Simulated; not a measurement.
# C2K2, PBE0: a self-consistent calculation at fixed positions

Program: an electronic-structure code (development build), plane waves with its own PAW datasets. The cell matches entry 1537192 of the Crystallography Open Database, at 1.009 times its volume per atom.

## Input

Lengths are in Å, energies in eV and positions fractional. Keys for the starting density, mixing and convergence are left out.

```yaml
crystal:
  lattice:
    - [0.0, 4.222666, 0.0]
    - [4.022064, -2.111333, 0.0]
    - [2.738665, 2.111333, -7.943828]
  atoms:
    - { symbol: C, position: [0.5, 0.75, 0.75] }
    - { symbol: C, position: [0.5, 0.25, 0.25] }
    - { symbol: K, position: [0.0, 0.0, 0.0] }
    - { symbol: K, position: [0.0, 0.5, 0.5] }
kpoints:
  mp_grid: { grid: [3, 3, 1], shift: [0, 0, 0] }
magnetization:
  spin_polarized: false
scf:
  occupations: { method: fermi_dirac }
hamiltonian:
  pseudopotentials: { kind: paw }
  xc: pbe0
basis:
  ecutwfc: 420
```

## Result

The hybrid ran on the mesh above. Its free energy and density were then corrected to a 5×5×3 mesh, by adding the change that a PBE run showed between the two meshes.

- Free energy: -3566.0915 eV per cell, -891.5229 eV per atom (its zero depends on the PAW datasets)
- Valence electrons: 26
- k-points at the start of the run: 5
- Spin: not polarised

Electrons near each atom are the smooth valence density's integral over a sphere (radii in Å: C 1.06, K 1.40). The spheres may overlap, only waves up to 11 Å⁻¹ are summed, and the values aren't ionic charges.

| Atom | Electrons |
|---|---|
| C 1 | 2.99 |
| C 2 | 2.99 |
| K 3 | 7.82 |
| K 4 | 7.82 |

Long-wave Fourier components of the smooth valence density, as its integral over the cell times exp(-iG·r), in electrons:

| h k l | d, Å | Re | Im |
|---|---|---|---|
| 0 0 2 | 3.972 | 6.52 | 0.00 |
| 0 1 1 | 3.971 | 6.61 | 0.00 |
| 1 0 0 | 3.477 | 6.40 | 0.00 |
| 1 -1 1 | 3.477 | 6.32 | 0.00 |
| 1 0 2 | 3.282 | 15.9 | 0.00 |
| 1 -1 -1 | 3.282 | 15.7 | 0.00 |
| 0 1 -1 | 3.063 | 14.4 | 0.00 |
| 0 1 3 | 2.608 | 12.5 | 0.00 |
| 1 0 -2 | 2.240 | 9.67 | 0.00 |
| 1 -1 3 | 2.240 | 9.83 | 0.00 |
| 1 1 1 | 2.239 | 9.66 | 0.00 |
| 1 -2 0 | 2.239 | 9.66 | 0.00 |
| 2 -1 1 | 2.111 | 8.93 | 0.00 |
| 1 0 4 | 2.086 | 3.94 | 0.00 |

A later search on this cell and these settings reached a state 142 meV per atom lower, so the state above isn't the ground state.
